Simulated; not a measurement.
# Mn2C2, r2SCAN: a self-consistent calculation at fixed positions

Program: an electronic-structure code (development build), plane waves with its own PAW datasets. The cell is a known structure type with other elements put in, at an estimated volume. It was generated, and needn't be a real material.

## Input

Lengths are in Å, energies in eV and positions fractional. Keys for the starting density, mixing and convergence are left out.

```yaml
crystal:
  lattice:
    - [1.572623, 2.723859, 0.0]
    - [-1.572623, 2.723859, 0.0]
    - [0.0, 0.0, 4.824689]
  atoms:
    - { symbol: Mn, position: [0.0, 0.0, 0.0] }
    - { symbol: Mn, position: [0.0, 0.0, 0.5] }
    - { symbol: C, position: [0.33333, 0.33334, 0.25] }
    - { symbol: C, position: [0.66666, 0.66667, 0.75] }
kpoints:
  mp_grid: { grid: [7, 7, 4], shift: [0.0, 0.0, 0.5] }
magnetization:
  spin_polarized: false
scf:
  occupations: { method: fermi_dirac }
  lower_state_search: "off"
hamiltonian:
  pseudopotentials: { kind: paw }
  xc: r2scan
basis:
  ecutwfc: 500
```

## Result

- Free energy: -8307.4448 eV per cell, -2076.8612 eV per atom (its zero depends on the PAW datasets)
- Energy extrapolated to zero smearing: -8307.3338 eV per cell
- Valence electrons: 38
- k-points at the start of the run: 16
- Spin: not polarised

Electrons near each atom are the smooth valence density's integral over a sphere (radii in Å: Mn 1.40, C 1.06). The spheres may overlap, only waves up to 11 Å⁻¹ are summed, and the values aren't ionic charges.

| Atom | Electrons |
|---|---|
| Mn 1 | 14.93 |
| Mn 2 | 14.93 |
| C 3 | 3.63 |
| C 4 | 3.63 |

Long-wave Fourier components of the smooth valence density, as its integral over the cell times exp(-iG·r), in electrons:

| h k l | d, Å | Re | Im |
|---|---|---|---|
| 1 1 0 | 2.724 | 17.4 | 0.00 |
| 0 1 0 | 2.724 | 17.4 | 0.00 |
| 1 0 0 | 2.724 | 17.4 | 0.00 |
| 0 0 2 | 2.412 | 14.2 | 0.00 |
| 0 1 1 | 2.372 | -2.82 | 0.00 |
| 0 1 -1 | 2.372 | 2.82 | 0.00 |
| 1 0 1 | 2.372 | -2.82 | 0.00 |
| 1 0 -1 | 2.372 | 2.82 | 0.00 |
| 1 1 1 | 2.372 | 2.82 | 0.00 |
| 1 1 -1 | 2.372 | -2.82 | 0.00 |
| 0 1 2 | 1.806 | 14.1 | 0.00 |
| 0 1 -2 | 1.806 | 14.1 | 0.00 |
| 1 1 2 | 1.806 | 14.1 | 0.00 |
| 1 1 -2 | 1.806 | 14.1 | 0.00 |

This state isn't known to be the ground state.
